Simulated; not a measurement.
# KIn3Ga2Se8, r2SCAN: a self-consistent calculation at fixed positions

Program: an electronic-structure code (development build), plane waves with its own PAW datasets. The cell is disordered. It was generated, and needn't be a real material.

## Input

Lengths are in Å, energies in eV and positions fractional. Keys for the starting density, mixing and convergence are left out.

```yaml
crystal:
  lattice:
    - [8.091728, -0.405641, 0.968746]
    - [-1.074652, 7.773782, 0.776298]
    - [-0.046423, 0.911265, 6.001835]
  atoms:
    - { symbol: K, position: [0.80254, 0.893694, 0.649568] }
    - { symbol: In, position: [0.929306, 0.165936, 0.003912] }
    - { symbol: In, position: [0.80601, 0.683966, 0.214147] }
    - { symbol: In, position: [0.752801, 0.331494, 0.589085] }
    - { symbol: Ga, position: [0.553191, 0.109197, 0.032161] }
    - { symbol: Ga, position: [0.458037, 0.729962, 0.144839] }
    - { symbol: Se, position: [0.129564, 0.534435, 0.699379] }
    - { symbol: Se, position: [0.16153, 0.977939, 0.281832] }
    - { symbol: Se, position: [0.501569, 0.56278, 0.598503] }
    - { symbol: Se, position: [0.049845, 0.453083, 0.216706] }
    - { symbol: Se, position: [0.447909, 0.027242, 0.512324] }
    - { symbol: Se, position: [0.176288, 0.804535, 0.928923] }
    - { symbol: Se, position: [0.314803, 0.332415, 0.010638] }
    - { symbol: Se, position: [0.26924, 0.299775, 0.490211] }
kpoints:
  mp_grid: { grid: [3, 3, 3], shift: [0.0, 0.5, 0.5] }
magnetization:
  spin_polarized: false
scf:
  occupations: { method: fermi_dirac }
  lower_state_search: "off"
hamiltonian:
  pseudopotentials: { kind: paw }
  xc: r2scan
basis:
  ecutwfc: 500
```

## Result

- Free energy: -69781.2463 eV per cell, -4984.3747 eV per atom (its zero depends on the PAW datasets)
- Energy extrapolated to zero smearing: -69781.1146 eV per cell
- Valence electrons: 202
- k-points at the start of the run: 14
- Spin: not polarised

Electrons near each atom are the smooth valence density's integral over a sphere (radii in Å: K 1.40, In 1.40, Ga 1.40, Se 1.40). The spheres may overlap, only waves up to 11 Å⁻¹ are summed, and the values aren't ionic charges.

| Atom | Electrons |
|---|---|
| K 1 | 7.84 |
| In 2 | 11.32 |
| In 3 | 11.35 |
| In 4 | 11.32 |
| Ga 5 | 11.71 |
| Ga 6 | 11.62 |
| Se 7 | 14.82 |
| Se 8 | 14.81 |
| Se 9 | 14.86 |
| Se 10 | 14.87 |
| Se 11 | 14.81 |
| Se 12 | 14.78 |
| Se 13 | 14.80 |
| Se 14 | 14.74 |

Long-wave Fourier components of the smooth valence density, as its integral over the cell times exp(-iG·r), in electrons:

| h k l | d, Å | Re | Im |
|---|---|---|---|
| 1 0 0 | 7.944 | -3.48 | -38.7 |
| 0 1 0 | 7.481 | -10.5 | -9.27 |
| 1 -1 0 | 6.107 | -5.89 | 5.27 |
| 0 0 1 | 5.816 | 0.77 | -11.1 |
| 0 1 1 | 5.341 | 13.2 | -5.01 |
| 1 0 1 | 5.074 | 11.1 | -13.4 |
| 1 1 0 | 4.962 | -16.7 | 6.31 |
| 1 -1 -1 | 4.447 | -1.93 | 15.6 |
| 1 1 1 | 4.418 | -12.2 | 30.0 |
| 1 0 -1 | 4.386 | 19.8 | 2.56 |
| 0 1 -1 | 4.088 | 7.02 | 17.5 |
| 1 -1 1 | 4.010 | -18.5 | -1.06 |
| 2 0 0 | 3.972 | 0.03 | -5.94 |
| 2 -1 0 | 3.850 | -12.6 | -3.03 |

This state isn't known to be the ground state.
